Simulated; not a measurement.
# F6Zr2Ir, r2SCAN: a self-consistent calculation at fixed positions

Program: an electronic-structure code (development build), plane waves with its own PAW datasets. The cell is a known structure type with other elements put in, at an estimated volume. It was generated, and needn't be a real material.

## Input

Lengths are in Å, energies in eV and positions fractional. Keys for the starting density, mixing and convergence are left out.

```yaml
crystal:
  lattice:
    - [5.312045, 0.0, 0.0]
    - [-2.656022, 4.600368, 0.0]
    - [0.0, 0.0, 4.267585]
  atoms:
    - { symbol: F, position: [0.1626, 0.8374, 0.226] }
    - { symbol: F, position: [0.1626, 0.3252, 0.226] }
    - { symbol: F, position: [0.6748, 0.8374, 0.226] }
    - { symbol: F, position: [0.8374, 0.1626, 0.774] }
    - { symbol: F, position: [0.3252, 0.1626, 0.774] }
    - { symbol: F, position: [0.8374, 0.6748, 0.774] }
    - { symbol: Zr, position: [0.3333, 0.6667, 0.7088] }
    - { symbol: Zr, position: [0.6667, 0.3333, 0.2912] }
    - { symbol: Ir, position: [0.0, 0.0, 0.0] }
kpoints:
  mp_grid: { grid: [4, 4, 4], shift: [0.0, 0.0, 0.0] }
magnetization:
  spin_polarized: false
scf:
  occupations: { method: fermi_dirac }
  lower_state_search: "off"
hamiltonian:
  pseudopotentials: { kind: paw }
  xc: r2scan
basis:
  ecutwfc: 500
```

## Result

- Free energy: -25188.0532 eV per cell, -2798.6726 eV per atom (its zero depends on the PAW datasets)
- Energy extrapolated to zero smearing: -25187.9486 eV per cell
- Valence electrons: 83
- k-points at the start of the run: 24
- Spin: not polarised

Electrons near each atom are the smooth valence density's integral over a sphere (radii in Å: F 0.96, Zr 1.40, Ir 1.40). The spheres may overlap, only waves up to 11 Å⁻¹ are summed, and the values aren't ionic charges.

| Atom | Electrons |
|---|---|
| F 1 | 6.91 |
| F 2 | 6.91 |
| F 3 | 6.91 |
| F 4 | 6.91 |
| F 5 | 6.91 |
| F 6 | 6.91 |
| Zr 7 | 9.91 |
| Zr 8 | 9.91 |
| Ir 9 | 18.95 |

Long-wave Fourier components of the smooth valence density, as its integral over the cell times exp(-iG·r), in electrons:

| h k l | d, Å | Re | Im |
|---|---|---|---|
| 0 1 0 | 4.600 | 12.1 | 0.00 |
| 1 0 0 | 4.600 | 12.1 | 0.00 |
| 1 -1 0 | 4.600 | 12.1 | 0.00 |
| 0 0 1 | 4.268 | 13.9 | 0.00 |
| 0 1 1 | 3.129 | 11.4 | 0.00 |
| 0 1 -1 | 3.129 | 14.5 | 0.00 |
| 1 0 1 | 3.129 | 14.5 | 0.00 |
| 1 0 -1 | 3.129 | 11.4 | 0.00 |
| 1 -1 1 | 3.129 | 11.5 | 0.00 |
| 1 -1 -1 | 3.129 | 14.5 | 0.00 |
| 1 1 0 | 2.656 | 8.87 | 0.00 |
| 1 -2 0 | 2.656 | 8.87 | 0.00 |
| 2 -1 0 | 2.656 | 8.87 | 0.00 |
| 0 2 0 | 2.300 | -10.3 | 0.00 |

This state isn't known to be the ground state.
